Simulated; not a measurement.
# Lu7Te2Pd2, r2SCAN: a self-consistent calculation at fixed positions

Program: an electronic-structure code (development build), plane waves with its own PAW datasets. The cell is disordered. It was generated, and needn't be a real material.

## Input

Lengths are in Å, energies in eV and positions fractional. Keys for the starting density, mixing and convergence are left out.

```yaml
crystal:
  lattice:
    - [5.916931, 0.505314, 0.795745]
    - [0.653821, 7.052601, -0.685577]
    - [-0.06288, 0.092188, 7.663959]
  atoms:
    - { symbol: Lu, position: [0.361387, 0.993017, 0.91579] }
    - { symbol: Te, position: [0.711586, 0.462448, 0.156546] }
    - { symbol: Lu, position: [0.316732, 0.444502, 0.434792] }
    - { symbol: Lu, position: [0.853431, 0.279694, 0.462612] }
    - { symbol: Pd, position: [0.582022, 0.286818, 0.796014] }
    - { symbol: Pd, position: [0.785458, 0.701525, 0.907203] }
    - { symbol: Lu, position: [0.044273, 0.325986, 0.825165] }
    - { symbol: Lu, position: [0.770484, 0.045801, 0.127815] }
    - { symbol: Lu, position: [0.318014, 0.606617, 0.002593] }
    - { symbol: Lu, position: [0.622435, 0.740369, 0.565544] }
    - { symbol: Te, position: [0.966658, 0.699662, 0.277826] }
kpoints:
  mp_grid: { grid: [3, 3, 3], shift: [0.5, 0.0, 0.0] }
magnetization:
  spin_polarized: false
scf:
  occupations: { method: fermi_dirac, width: 0.0759 }
  lower_state_search: "off"
hamiltonian:
  pseudopotentials: { kind: paw }
  xc: r2scan
basis:
  ecutwfc: 500
```

## Result

- Free energy: -131164.7738 eV per cell, -11924.0703 eV per atom (its zero depends on the PAW datasets)
- Energy extrapolated to zero smearing: -131164.6692 eV per cell
- Valence electrons: 243
- k-points at the start of the run: 14
- Spin: not polarised

Electrons near each atom are the smooth valence density's integral over a sphere (radii in Å: Lu 1.40, Te 1.40, Pd 1.40). The spheres may overlap, only waves up to 11 Å⁻¹ are summed, and the values aren't ionic charges.

| Atom | Electrons |
|---|---|
| Lu 1 | 22.93 |
| Te 2 | 14.42 |
| Lu 3 | 22.85 |
| Lu 4 | 22.95 |
| Pd 5 | 17.31 |
| Pd 6 | 17.36 |
| Lu 7 | 22.95 |
| Lu 8 | 22.90 |
| Lu 9 | 23.04 |
| Lu 10 | 22.83 |
| Te 11 | 14.44 |

Long-wave Fourier components of the smooth valence density, as its integral over the cell times exp(-iG·r), in electrons:

| h k l | d, Å | Re | Im |
|---|---|---|---|
| 0 0 1 | 7.560 | 29.1 | 9.03 |
| 0 1 0 | 6.982 | -37.8 | -9.26 |
| 1 0 0 | 5.853 | -11.2 | 31.0 |
| 0 1 -1 | 5.429 | 12.2 | 8.64 |
| 1 0 1 | 4.983 | 11.1 | -29.4 |
| 1 1 0 | 4.928 | -3.34 | -4.12 |
| 0 1 1 | 4.874 | 35.2 | 17.2 |
| 1 0 -1 | 4.340 | -19.8 | 3.68 |
| 1 1 1 | 4.213 | 36.1 | -24.7 |
| 1 -1 0 | 4.144 | -7.49 | 36.3 |
| 1 1 -1 | 4.049 | -37.1 | 36.4 |
| 1 -1 1 | 3.915 | -16.7 | -17.8 |
| 0 0 2 | 3.780 | 39.2 | 34.7 |
| 0 2 0 | 3.491 | -15.4 | 1.95 |

This state isn't known to be the ground state.
